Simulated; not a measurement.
# P4Si4, a composed functional: a self-consistent calculation at fixed positions

Program: an electronic-structure code (development build), plane waves with its own PAW datasets. The cell is strained, with displaced atoms. It was generated, and needn't be a real material.

## Input

Lengths are in Å, energies in eV and positions fractional. Keys for the starting density, mixing and convergence are left out.

```yaml
crystal:
  lattice:
    - [-2.57038, 0.084205, 2.585169]
    - [2.762336, -5.394392, 2.608716]
    - [2.481285, 5.28175, 2.664483]
  atoms:
    - { symbol: P, position: [0.006172, 0.138683, 0.39103] }
    - { symbol: P, position: [0.99295, 0.617241, 0.877521] }
    - { symbol: P, position: [0.487794, 0.107532, 0.885929] }
    - { symbol: P, position: [0.497468, 0.627803, 0.372241] }
    - { symbol: Si, position: [0.007151, 0.006809, 0.006403] }
    - { symbol: Si, position: [0.01095, 0.497653, 0.505378] }
    - { symbol: Si, position: [0.48956, 0.99032, 0.507728] }
    - { symbol: Si, position: [0.507665, 0.481015, 0.989136] }
kpoints:
  mp_grid: { grid: [4, 2, 2], shift: [0, 0, 0] }
magnetization:
  spin_polarized: false
scf:
  occupations: { method: cold, width: 0.0462 }
hamiltonian:
  pseudopotentials: { kind: paw }
  xc:
    exchange: pbe
    correlation: pbe
    exx: [{ coeff: 0.333, omega: 0.666 }, { coeff: 0.073 }]
basis:
  ecutwfc: 420
```

## Result

The hybrid ran on the mesh above. Its free energy and density were then corrected to a 5×3×3 mesh, by adding the change that a PBE run showed between the two meshes.

- Free energy: -5568.3690 eV per cell, -696.0461 eV per atom (its zero depends on the PAW datasets)
- Valence electrons: 36
- k-points at the start of the run: 12
- Spin: not polarised

Electrons near each atom are the smooth valence density's integral over a sphere (radii in Å: P 1.39, Si 1.40). The spheres may overlap, only waves up to 11 Å⁻¹ are summed, and the values aren't ionic charges.

| Atom | Electrons |
|---|---|
| P 1 | 4.86 |
| P 2 | 4.88 |
| P 3 | 5.03 |
| P 4 | 4.87 |
| Si 5 | 3.77 |
| Si 6 | 3.72 |
| Si 7 | 3.63 |
| Si 8 | 3.66 |

Long-wave Fourier components of the smooth valence density, as its integral over the cell times exp(-iG·r), in electrons:

| h k l | d, Å | Re | Im |
|---|---|---|---|
| 0 1 0 | 6.187 | -0.03 | -0.34 |
| 0 0 1 | 6.014 | 0.03 | 0.35 |
| 0 1 -1 | 5.332 | 0.26 | -0.26 |
| 0 1 1 | 3.717 | 0.09 | -0.02 |
| 1 0 0 | 3.643 | 0.02 | -0.45 |
| 0 2 -1 | 3.245 | 0.86 | -0.88 |
| 0 1 -2 | 3.170 | 0.51 | -0.26 |
| 1 -1 0 | 3.168 | -0.17 | 0.04 |
| 1 0 1 | 3.159 | -0.24 | 0.29 |
| 1 1 0 | 3.111 | -0.53 | -0.72 |
| 0 2 0 | 3.093 | 4.63 | -7.08 |
| 1 -1 1 | 3.074 | 4.15 | -7.70 |
| 1 0 -1 | 3.074 | -0.18 | 0.07 |
| 0 0 2 | 3.007 | 4.76 | 7.01 |

This state isn't known to be the ground state.
